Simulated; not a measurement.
# PrO2, PBE: a self-consistent calculation at fixed positions

Program: an electronic-structure code (development build), plane waves with its own PAW datasets. The cell matches entry 1541458 of the Crystallography Open Database, at 1.044 times its volume per atom.

## Input

Lengths are in Å, energies in eV and positions fractional. Keys for the starting density, mixing and convergence are left out.

```yaml
crystal:
  lattice:
    - [0.0, 2.736429, 2.736429]
    - [2.736429, 0.0, 2.736429]
    - [2.736429, 2.736429, 0.0]
  atoms:
    - { symbol: Pr, position: [0.0, 0.0, 0.0] }
    - { symbol: O, position: [0.25, 0.25, 0.25] }
    - { symbol: O, position: [0.75, 0.75, 0.75] }
kpoints:
  mp_grid: { grid: [6, 6, 6], shift: [0.0, 0.0, 0.0] }
magnetization:
  spin_polarized: false
scf:
  occupations: { method: fermi_dirac }
  lower_state_search: "off"
hamiltonian:
  pseudopotentials: { kind: paw }
  xc: pbe
basis:
  ecutwfc: 420
```

## Result

- Free energy: -8074.0154 eV per cell, -2691.3385 eV per atom (its zero depends on the PAW datasets)
- Energy extrapolated to zero smearing: -8073.8728 eV per cell
- Valence electrons: 25
- k-points at the start of the run: 16
- Spin: not polarised

Electrons near each atom are the smooth valence density's integral over a sphere (radii in Å: Pr 1.40, O 0.95). The spheres may overlap, only waves up to 11 Å⁻¹ are summed, and the values aren't ionic charges.

| Atom | Electrons |
|---|---|
| Pr 1 | 10.48 |
| O 2 | 5.65 |
| O 3 | 5.65 |

Long-wave Fourier components of the smooth valence density, as its integral over the cell times exp(-iG·r), in electrons:

| h k l | d, Å | Re | Im |
|---|---|---|---|
| 0 1 0 | 3.160 | 5.98 | 0.00 |
| 1 0 0 | 3.160 | 5.98 | 0.00 |
| 0 0 1 | 3.160 | 5.98 | 0.00 |
| 1 1 1 | 3.160 | 5.98 | 0.00 |
| 0 1 1 | 2.736 | -3.68 | 0.00 |
| 1 0 1 | 2.736 | -3.68 | 0.00 |
| 1 1 0 | 2.736 | -3.68 | 0.00 |
| 1 -1 0 | 1.935 | 7.82 | 0.00 |
| 0 1 -1 | 1.935 | 7.82 | 0.00 |
| 1 0 -1 | 1.935 | 7.82 | 0.00 |
| 1 1 2 | 1.935 | 7.82 | 0.00 |
| 1 2 1 | 1.935 | 7.82 | 0.00 |
| 2 1 1 | 1.935 | 7.82 | 0.00 |
| 1 -1 1 | 1.650 | 0.99 | 0.00 |

This state isn't known to be the ground state.
